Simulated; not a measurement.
# AlAsO4Si4La2, r2SCAN: a self-consistent calculation at fixed positions

Program: an electronic-structure code (development build), plane waves with its own PAW datasets. The cell is a stack of two films. It was generated, and needn't be a real material.

## Input

Lengths are in Å, energies in eV and positions fractional. Keys for the starting density, mixing and convergence are left out.

```yaml
crystal:
  lattice:
    - [4.650752, -0.015154, 0.061964]
    - [-0.089737, -4.654762, 0.044176]
    - [0.143922, -0.105903, 10.729307]
  atoms:
    - { symbol: Al, position: [0.326252, 0.955926, 0.286564] }
    - { symbol: As, position: [0.315117, 0.483623, 0.077812] }
    - { symbol: O, position: [0.895772, 0.558517, 0.090996] }
    - { symbol: O, position: [0.448698, 0.598437, 0.290488] }
    - { symbol: O, position: [0.448579, 0.062549, 0.078486] }
    - { symbol: O, position: [0.914127, 0.054899, 0.253418] }
    - { symbol: Si, position: [0.887047, 0.075904, 0.618417] }
    - { symbol: Si, position: [0.406621, 0.043839, 0.913755] }
    - { symbol: Si, position: [0.392478, 0.045533, 0.70571] }
    - { symbol: Si, position: [0.875589, 0.039701, 0.421209] }
    - { symbol: La, position: [0.367726, 0.543041, 0.532359] }
    - { symbol: La, position: [0.929859, 0.536045, 0.812835] }
kpoints:
  mp_grid: { grid: [4, 4, 2], shift: [0.5, 0.0, 0.0] }
magnetization:
  spin_polarized: false
scf:
  occupations: { method: fermi_dirac }
  lower_state_search: "off"
hamiltonian:
  pseudopotentials: { kind: paw }
  xc: r2scan
basis:
  ecutwfc: 500
```

## Result

- Free energy: -22762.5571 eV per cell, -1896.8798 eV per atom (its zero depends on the PAW datasets)
- Energy extrapolated to zero smearing: -22762.4504 eV per cell
- Valence electrons: 80
- k-points at the start of the run: 16
- Spin: not polarised

Electrons near each atom are the smooth valence density's integral over a sphere (radii in Å: Al 1.40, As 1.40, O 0.95, Si 1.40, La 1.40). The spheres may overlap, only waves up to 11 Å⁻¹ are summed, and the values aren't ionic charges.

| Atom | Electrons |
|---|---|
| Al 1 | 2.50 |
| As 2 | 13.82 |
| O 3 | 5.44 |
| O 4 | 5.62 |
| O 5 | 5.66 |
| O 6 | 5.60 |
| Si 7 | 3.58 |
| Si 8 | 3.68 |
| Si 9 | 3.52 |
| Si 10 | 3.77 |
| La 11 | 8.20 |
| La 12 | 8.14 |

Long-wave Fourier components of the smooth valence density, as its integral over the cell times exp(-iG·r), in electrons:

| h k l | d, Å | Re | Im |
|---|---|---|---|
| 0 0 1 | 10.725 | 11.0 | -9.62 |
| 0 0 2 | 5.362 | 2.83 | -13.9 |
| 0 1 0 | 4.654 | -14.7 | 0.81 |
| 1 0 0 | 4.649 | -5.46 | -11.4 |
| 1 0 1 | 4.308 | -4.57 | 0.44 |
| 0 1 1 | 4.300 | -7.32 | -1.62 |
| 0 1 -1 | 4.239 | -8.94 | -2.99 |
| 1 0 -1 | 4.224 | 2.96 | -10.3 |
| 0 0 3 | 3.575 | -2.01 | -10.4 |
| 1 0 2 | 3.561 | -16.7 | -4.30 |
| 0 1 2 | 3.550 | -10.6 | 5.07 |
| 0 1 -2 | 3.482 | -4.79 | -8.25 |
| 1 0 -2 | 3.466 | -0.10 | -14.7 |
| 1 -1 0 | 3.317 | 2.59 | 10.8 |

This state isn't known to be the ground state.
